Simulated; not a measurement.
# Sr4Mo2Fe2O12, PBE +U: a self-consistent calculation at fixed positions

Program: an electronic-structure code (development build), plane waves with its own PAW datasets. The cell matches entry 1526639 of the Crystallography Open Database, at 0.977 times its volume per atom.

## Input

Lengths are in Å, energies in eV and positions fractional. Keys for the starting density, mixing and convergence are left out.

```yaml
crystal:
  lattice:
    - [-5.53009075, 5.53009075, 7.84695556]
    - [2.76504537, -2.76504537, 3.92347778]
    - [2.76504537, 2.76504537, -3.92347778]
  atoms:
    - { symbol: Sr, position: [0.375, 0.25, 0.5] }
    - { symbol: Sr, position: [0.875, 0.25, 0.5] }
    - { symbol: Sr, position: [0.125, 0.75, 0.5] }
    - { symbol: Sr, position: [0.625, 0.75, 0.5] }
    - { symbol: Mo, position: [0.25, 0.5, 0.0], spin: -2.0 }
    - { symbol: Mo, position: [0.75, 0.5, 0.0], spin: -2.0 }
    - { symbol: Fe, position: [0.0, 0.0, 0.0], spin: 4.0 }
    - { symbol: Fe, position: [0.5, 0.0, 0.0], spin: 4.0 }
    - { symbol: O, position: [0.1175, 0.235, 0.0] }
    - { symbol: O, position: [0.6175, 0.235, 0.0] }
    - { symbol: O, position: [0.3825, 0.765, 0.0] }
    - { symbol: O, position: [0.8825, 0.765, 0.0] }
    - { symbol: O, position: [0.124, 0.248, 0.496] }
    - { symbol: O, position: [0.624, 0.248, 0.496] }
    - { symbol: O, position: [0.124, 0.752, 0.0] }
    - { symbol: O, position: [0.624, 0.752, 0.0] }
    - { symbol: O, position: [0.376, 0.752, 0.504] }
    - { symbol: O, position: [0.876, 0.752, 0.504] }
    - { symbol: O, position: [0.376, 0.248, 0.0] }
    - { symbol: O, position: [0.876, 0.248, 0.0] }
kpoints:
  mp_grid: { grid: [2, 4, 5], shift: [0.5, 0.0, 0.0] }
magnetization:
  spin_polarized: true
scf:
  occupations: { method: fermi_dirac, width: 0.0884 }
hamiltonian:
  pseudopotentials: { kind: paw }
  xc: pbe
  hubbard:
    projectors: all-electron-ortho-atomic
    sites: [{ species: Fe, l: d, u: 1.91, j: 0.6 }]
basis:
  ecutwfc: 420
```

## Result

- Free energy: -39872.1158 eV per cell, -1993.6058 eV per atom (its zero depends on the PAW datasets)
- Energy extrapolated to zero smearing: -39872.0592 eV per cell
- Valence electrons: 172
- k-points at the start of the run: 20 (the crystal's symmetry wasn't imposed)
- Spin: collinear
- Total spin moment of the cell: about 4.0 μB

Electrons near each atom are the smooth valence density's integral over a sphere (radii in Å: Sr 1.40, Mo 1.40, Fe 1.40, O 0.95). The spheres may overlap, only waves up to 11 Å⁻¹ are summed, and the values aren't ionic charges. The spin moments are the program's own, from other spheres that don't overlap.

| Atom | Electrons | Spin moment, μB |
|---|---|---|
| Sr 1 | 8.05 | 0.00 |
| Sr 2 | 8.05 | 0.00 |
| Sr 3 | 8.05 | 0.00 |
| Sr 4 | 8.05 | 0.00 |
| Mo 5 | 13.21 | -0.31 |
| Mo 6 | 13.21 | -0.31 |
| Fe 7 | 17.01 | 0.69 |
| Fe 8 | 16.87 | 3.42 |
| O 9 | 5.71 | 0.03 |
| O 10 | 5.73 | 0.08 |
| O 11 | 5.73 | 0.08 |
| O 12 | 5.71 | 0.03 |
| O 13 | 5.72 | -0.01 |
| O 14 | 5.73 | 0.07 |
| O 15 | 5.72 | -0.01 |
| O 16 | 5.73 | 0.07 |
| O 17 | 5.73 | 0.07 |
| O 18 | 5.72 | -0.01 |
| O 19 | 5.73 | 0.07 |
| O 20 | 5.72 | -0.01 |

Long-wave Fourier components of the smooth valence density, as its integral over the cell times exp(-iG·r), in electrons:

| h k l | d, Å | Re | Im |
|---|---|---|---|
| 1 0 0 | 9.041 | 0.02 | 0.00 |
| 1 1 -1 | 4.729 | 0.06 | 0.00 |
| 1 -1 0 | 4.718 | 0.06 | 0.00 |
| 1 0 -1 | 4.718 | 0.05 | 0.00 |
| 2 0 0 | 4.520 | 8.79 | 0.00 |
| 0 1 -1 | 4.520 | 8.80 | 0.00 |
| 2 0 -1 | 4.520 | 8.80 | 0.00 |
| 0 1 0 | 4.520 | 8.80 | 0.00 |
| 2 1 -1 | 3.924 | 40.9 | 0.00 |
| 2 -1 0 | 3.910 | 40.6 | 0.00 |
| 0 0 1 | 3.910 | 40.6 | 0.00 |
| 3 0 -1 | 3.594 | 0.08 | 0.00 |
| 1 1 0 | 3.594 | 0.07 | 0.00 |
| 1 -1 1 | 3.589 | 0.07 | 0.00 |

This state isn't known to be the ground state.
